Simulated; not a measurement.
# OSeK3, a composed functional: a self-consistent calculation at fixed positions

Program: an electronic-structure code (development build), plane waves with its own PAW datasets. The cell is a known structure type with other elements put in, then strained and with its atoms displaced. It was generated, and needn't be a real material.

## Input

Lengths are in Å, energies in eV and positions fractional. Keys for the starting density, mixing and convergence are left out.

```yaml
crystal:
  lattice:
    - [5.016852, -0.030617, -0.000708]
    - [-0.030617, 4.972529, 0.013274]
    - [-0.000708, 0.013274, 4.997339]
  atoms:
    - { symbol: O, position: [0.991454, 0.971071, 0.984788] }
    - { symbol: Se, position: [0.511264, 0.537858, 0.488063] }
    - { symbol: K, position: [0.484581, 0.989546, 0.032629] }
    - { symbol: K, position: [0.005194, 0.539035, 0.986451] }
    - { symbol: K, position: [0.967114, 0.991197, 0.490318] }
kpoints:
  mp_grid: { grid: [2, 2, 2], shift: [0, 0, 0] }
magnetization:
  spin_polarized: false
scf:
  occupations: { method: gaussian, width: 0.2133 }
hamiltonian:
  pseudopotentials: { kind: paw }
  xc:
    exchange: hjs_pbesol
    correlation: pbesol
    exx: { coeff: 0.239, omega: 0.238 }
basis:
  ecutwfc: 420
```

## Result

The hybrid ran on the mesh above. Its free energy and density were then corrected to a 4×4×4 mesh, by adding the change that a PBEsol run showed between the two meshes.

- Free energy: -10570.3763 eV per cell, -2114.0753 eV per atom (its zero depends on the PAW datasets)
- Valence electrons: 49
- k-points at the start of the run: 8
- Spin: not polarised

Electrons near each atom are the smooth valence density's integral over a sphere (radii in Å: O 0.95, Se 1.40, K 1.40). The spheres may overlap, only waves up to 11 Å⁻¹ are summed, and the values aren't ionic charges.

| Atom | Electrons |
|---|---|
| O 1 | 5.56 |
| Se 2 | 14.91 |
| K 3 | 7.92 |
| K 4 | 8.01 |
| K 5 | 7.93 |

Long-wave Fourier components of the smooth valence density, as its integral over the cell times exp(-iG·r), in electrons:

| h k l | d, Å | Re | Im |
|---|---|---|---|
| 1 0 0 | 5.017 | -1.32 | 1.83 |
| 0 0 1 | 4.997 | -1.38 | -1.75 |
| 0 1 0 | 4.972 | -0.71 | 6.84 |
| 1 -1 0 | 3.553 | 11.3 | 0.86 |
| 1 0 -1 | 3.541 | 11.5 | -5.21 |
| 1 0 1 | 3.540 | 11.5 | 0.21 |
| 0 1 1 | 3.534 | 11.1 | -1.14 |
| 0 1 -1 | 3.515 | 10.8 | 0.14 |
| 1 1 0 | 3.510 | 10.7 | -0.36 |
| 1 -1 -1 | 2.901 | -20.8 | -4.16 |
| 1 -1 1 | 2.890 | -20.1 | -4.29 |
| 1 1 1 | 2.877 | -20.3 | 3.47 |
| 1 1 -1 | 2.867 | -19.2 | 3.57 |
| 2 0 0 | 2.508 | 25.4 | 1.28 |

This state isn't known to be the ground state.
